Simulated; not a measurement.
# In8Ca2Au2, r2SCAN: a self-consistent calculation at fixed positions

Program: an electronic-structure code (development build), plane waves with its own PAW datasets. The cell is a known structure type with other elements put in, at an estimated volume. It was generated, and needn't be a real material.

## Input

Lengths are in Å, energies in eV and positions fractional. Keys for the starting density, mixing and convergence are left out.

```yaml
crystal:
  lattice:
    - [0.0, 6.927707, 0.0]
    - [6.927707, 0.0, 0.0]
    - [3.463853, 3.463853, -6.580743]
  atoms:
    - { symbol: In, position: [0.785, 0.285, 0.764] }
    - { symbol: In, position: [0.285, 0.451, 0.764] }
    - { symbol: In, position: [0.451, 0.951, 0.764] }
    - { symbol: In, position: [0.951, 0.785, 0.764] }
    - { symbol: In, position: [0.715, 0.549, 0.236] }
    - { symbol: In, position: [0.215, 0.715, 0.236] }
    - { symbol: In, position: [0.049, 0.215, 0.236] }
    - { symbol: In, position: [0.549, 0.049, 0.236] }
    - { symbol: Ca, position: [0.25, 0.25, 0.5] }
    - { symbol: Ca, position: [0.75, 0.75, 0.5] }
    - { symbol: Au, position: [0.5, 0.0, 0.0] }
    - { symbol: Au, position: [0.0, 0.5, 0.0] }
kpoints:
  mp_grid: { grid: [3, 3, 3], shift: [0.0, 0.0, 0.5] }
magnetization:
  spin_polarized: false
scf:
  occupations: { method: gaussian, width: 0.2511 }
  lower_state_search: "off"
hamiltonian:
  pseudopotentials: { kind: paw }
  xc: r2scan
basis:
  ecutwfc: 500
```

## Result

- Free energy: -74855.0404 eV per cell, -6237.9200 eV per atom (its zero depends on the PAW datasets)
- Energy extrapolated to zero smearing: -74854.9270 eV per cell
- Valence electrons: 162
- k-points at the start of the run: 6
- Spin: not polarised

Electrons near each atom are the smooth valence density's integral over a sphere (radii in Å: In 1.40, Ca 1.40, Au 1.40). The spheres may overlap, only waves up to 11 Å⁻¹ are summed, and the values aren't ionic charges.

| Atom | Electrons |
|---|---|
| In 1 | 11.74 |
| In 2 | 11.74 |
| In 3 | 11.74 |
| In 4 | 11.74 |
| In 5 | 11.74 |
| In 6 | 11.74 |
| In 7 | 11.74 |
| In 8 | 11.74 |
| Ca 9 | 8.53 |
| Ca 10 | 8.53 |
| Au 11 | 18.84 |
| Au 12 | 18.84 |

Long-wave Fourier components of the smooth valence density, as its integral over the cell times exp(-iG·r), in electrons:

| h k l | d, Å | Re | Im |
|---|---|---|---|
| 0 0 1 | 6.581 | 24.9 | 0.00 |
| 1 1 1 | 4.899 | -36.5 | 0.00 |
| 1 -1 0 | 4.899 | -36.5 | 0.00 |
| 1 1 2 | 3.929 | -43.5 | 0.00 |
| 1 -1 1 | 3.929 | -43.5 | 0.00 |
| 1 -1 -1 | 3.929 | -43.5 | 0.00 |
| 1 1 0 | 3.929 | -43.5 | 0.00 |
| 0 2 1 | 3.464 | 4.48 | 0.00 |
| 2 0 1 | 3.464 | 4.48 | 0.00 |
| 0 0 2 | 3.290 | -26.7 | 0.00 |
| 0 2 0 | 3.065 | 10.3 | 0.00 |
| 0 2 2 | 3.065 | 10.3 | 0.00 |
| 2 0 0 | 3.065 | 10.3 | 0.00 |
| 2 0 2 | 3.065 | 10.3 | 0.00 |

This state isn't known to be the ground state.
